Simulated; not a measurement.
# RhTe2, r2SCAN: a self-consistent calculation at fixed positions

Program: an electronic-structure code (development build), plane waves with its own PAW datasets. The cell is a known structure type with other elements put in, then strained and with its atoms displaced. It was generated, and needn't be a real material.

## Input

Lengths are in Å, energies in eV and positions fractional. Keys for the starting density, mixing and convergence are left out.

```yaml
crystal:
  lattice:
    - [2.017218, 3.510548, -0.051044]
    - [-1.908316, 3.447673, -0.059769]
    - [0.011318, -0.08299, 5.132402]
  atoms:
    - { symbol: Rh, position: [0.07109, 0.894635, 0.021903] }
    - { symbol: Te, position: [0.310572, 0.35534, 0.252447] }
    - { symbol: Te, position: [0.586791, 0.750696, 0.736141] }
kpoints:
  mp_grid: { grid: [5, 5, 4], shift: [0.0, 0.0, 0.5] }
magnetization:
  spin_polarized: false
scf:
  occupations: { method: gaussian, width: 0.0333 }
  lower_state_search: "off"
hamiltonian:
  pseudopotentials: { kind: paw }
  xc: r2scan
basis:
  ecutwfc: 500
```

## Result

- Free energy: -20404.3290 eV per cell, -6801.4430 eV per atom (its zero depends on the PAW datasets)
- Energy extrapolated to zero smearing: -20404.3289 eV per cell
- Valence electrons: 49
- k-points at the start of the run: 50
- Spin: not polarised

Electrons near each atom are the smooth valence density's integral over a sphere (radii in Å: Rh 1.40, Te 1.40). The spheres may overlap, only waves up to 11 Å⁻¹ are summed, and the values aren't ionic charges.

| Atom | Electrons |
|---|---|
| Rh 1 | 16.79 |
| Te 2 | 14.39 |
| Te 3 | 14.21 |

Long-wave Fourier components of the smooth valence density, as the integral over the cell of the density times exp(-iG·r), in electrons:

| h k l | d, Å | Re | Im |
|---|---|---|---|
| 0 0 1 | 5.130 | 12.9 | -1.99 |
| 1 1 0 | 3.476 | 0.94 | 2.67 |
| 1 0 0 | 3.465 | -2.09 | -9.47 |
| 0 1 0 | 3.372 | 2.95 | 9.42 |
| 1 1 -1 | 2.922 | -5.30 | 4.40 |
| 1 0 -1 | 2.887 | 23.6 | 0.84 |
| 1 0 1 | 2.856 | -3.67 | -10.4 |
| 0 1 -1 | 2.844 | 23.1 | 1.30 |
| 1 1 1 | 2.836 | 25.9 | 1.19 |
| 0 1 1 | 2.792 | -6.90 | 9.90 |
| 0 0 2 | 2.565 | -7.10 | -3.71 |
| 1 1 -2 | 2.097 | 13.9 | 2.77 |
| 1 0 -2 | 2.073 | 13.8 | 0.57 |
| 0 1 -2 | 2.062 | 6.69 | 4.56 |

This state isn't known to be the ground state.
